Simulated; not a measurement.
# NiMgAs, PBE: a self-consistent calculation at fixed positions

Program: an electronic-structure code (development build), plane waves with its own PAW datasets. The cell is a known structure type with other elements put in, then strained and with its atoms displaced. It was generated, and needn't be a real material.

## Input

Lengths are in Å, energies in eV and positions fractional. Keys for the starting density, mixing and convergence are left out.

```yaml
crystal:
  lattice:
    - [0.049637, 2.917822, 2.982504]
    - [2.984091, 0.019473, 3.012669]
    - [2.993292, 2.957187, 0.010272]
  atoms:
    - { symbol: Ni, position: [0.262235, 0.256212, 0.227347] }
    - { symbol: Mg, position: [0.009424, 0.986274, 0.005489] }
    - { symbol: As, position: [0.503452, 0.497957, 0.500491] }
kpoints:
  mp_grid: { grid: [5, 5, 5], shift: [0.5, 0.5, 0.5] }
magnetization:
  spin_polarized: false
scf:
  occupations: { method: methfessel_paxton, width: 0.063 }
  lower_state_search: "off"
hamiltonian:
  pseudopotentials: { kind: paw }
  xc: pbe
basis:
  ecutwfc: 420
```

## Result

- Free energy: -12620.8126 eV per cell, -4206.9375 eV per atom (its zero depends on the PAW datasets)
- Energy extrapolated to zero smearing: -12620.8126 eV per cell
- Valence electrons: 43
- k-points at the start of the run: 63
- Spin: not polarised

Electrons near each atom are the smooth valence density's integral over a sphere (radii in Å: Ni 1.38, Mg 1.40, As 1.40). The spheres may overlap, only waves up to 11 Å⁻¹ are summed, and the values aren't ionic charges.

| Atom | Electrons |
|---|---|
| Ni 1 | 17.79 |
| Mg 2 | 9.13 |
| As 3 | 14.12 |

Long-wave Fourier components of the smooth valence density, as its integral over the cell times exp(-iG·r), in electrons:

| h k l | d, Å | Re | Im |
|---|---|---|---|
| 1 1 1 | 3.450 | -3.80 | 14.6 |
| 0 0 1 | 3.434 | -1.33 | -14.6 |
| 0 1 0 | 3.419 | -3.98 | -13.9 |
| 1 0 0 | 3.373 | -4.45 | -14.5 |
| 1 1 0 | 2.992 | 3.55 | 1.69 |
| 0 1 1 | 2.963 | 3.48 | -0.94 |
| 1 0 1 | 2.927 | 3.38 | -1.79 |
| 1 2 1 | 2.120 | 24.4 | 0.34 |
| 1 1 2 | 2.104 | 24.1 | 1.47 |
| 0 1 -1 | 2.100 | 24.0 | -1.14 |
| 1 0 -1 | 2.091 | 23.9 | -2.65 |
| 2 1 1 | 2.085 | 24.1 | -1.19 |
| 1 -1 0 | 2.062 | 23.8 | -1.51 |
| 1 2 0 | 1.806 | 0.44 | 10.0 |

This state isn't known to be the ground state.
